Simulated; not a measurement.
# SnMnF6, a composed functional +U: a self-consistent calculation at fixed positions

Program: an electronic-structure code (development build), plane waves with its own PAW datasets. The cell is strained, with displaced atoms. It was generated, and needn't be a real material.

## Input

Lengths are in Å, energies in eV and positions fractional. Keys for the starting density, mixing and convergence are left out.

```yaml
crystal:
  lattice:
    - [2.768053, 4.830159, -0.175794]
    - [-2.548093, 4.703164, -0.013038]
    - [-0.215077, -3.272731, 4.723914]
  atoms:
    - { symbol: Sn, position: [0.003977, 0.997885, 0.996781] }
    - { symbol: Mn, position: [0.513806, 0.503996, 0.513615] }
    - { symbol: F, position: [0.408018, 0.822202, 0.236346] }
    - { symbol: F, position: [0.010847, 0.422859, 0.259034] }
    - { symbol: F, position: [0.79026, 0.041365, 0.262232] }
    - { symbol: F, position: [0.578447, 0.198441, 0.751015] }
    - { symbol: F, position: [0.967318, 0.590101, 0.759427] }
    - { symbol: F, position: [0.185975, 0.986289, 0.751305] }
kpoints:
  mp_grid: { grid: [4, 4, 4], shift: [0.5, 0.5, 0.5] }
magnetization:
  spin_polarized: false
scf:
  occupations: { method: gaussian, width: 0.1813 }
  lower_state_search: "off"
hamiltonian:
  pseudopotentials: { kind: paw }
  xc: { exchange: slater, correlation: lda }
  hubbard:
    projectors: all-electron-ortho-atomic
    sites: [{ species: Mn, l: d, u: 6.58, j: 0.95 }]
basis:
  ecutwfc: 420
```

## Result

- Free energy: -14475.8958 eV per cell, -1809.4870 eV per atom (its zero depends on the PAW datasets)
- Energy extrapolated to zero smearing: -14475.8448 eV per cell
- Valence electrons: 71
- k-points at the start of the run: 32
- Spin: not polarised

Electrons near each atom are the smooth valence density's integral over a sphere (radii in Å: Sn 1.40, Mn 1.40, F 0.96). The spheres may overlap, only waves up to 11 Å⁻¹ are summed, and the values aren't ionic charges.

| Atom | Electrons |
|---|---|
| Sn 1 | 12.70 |
| Mn 2 | 13.41 |
| F 3 | 6.70 |
| F 4 | 6.63 |
| F 5 | 6.59 |
| F 6 | 6.65 |
| F 7 | 6.66 |
| F 8 | 6.62 |

Eigenvalues of the Hubbard occupation matrices (for one spin):

- Mn 2 3d: 0.05 0.06 0.54 1.00 1.00

Long-wave Fourier components of the smooth valence density, as its integral over the cell times exp(-iG·r), in electrons:

| h k l | d, Å | Re | Im |
|---|---|---|---|
| 0 0 1 | 4.652 | -1.61 | 1.27 |
| 1 1 -1 | 4.559 | 4.18 | -0.75 |
| 1 0 0 | 4.381 | 3.86 | 1.52 |
| 0 1 0 | 4.366 | 4.39 | -0.56 |
| 1 0 -1 | 4.050 | 17.0 | -1.60 |
| 1 1 0 | 3.864 | 17.2 | -1.83 |
| 0 1 -1 | 3.754 | 17.5 | 1.80 |
| 1 1 -2 | 2.866 | 22.4 | 1.34 |
| 0 1 1 | 2.813 | 19.8 | -0.26 |
| 2 1 -1 | 2.779 | 3.99 | -1.78 |
| 1 0 1 | 2.715 | 19.4 | -1.88 |
| 1 2 -1 | 2.671 | 3.50 | -0.90 |
| 1 -1 0 | 2.652 | 2.25 | -2.38 |
| 1 0 -2 | 2.483 | -5.44 | -3.70 |

This state isn't known to be the ground state.
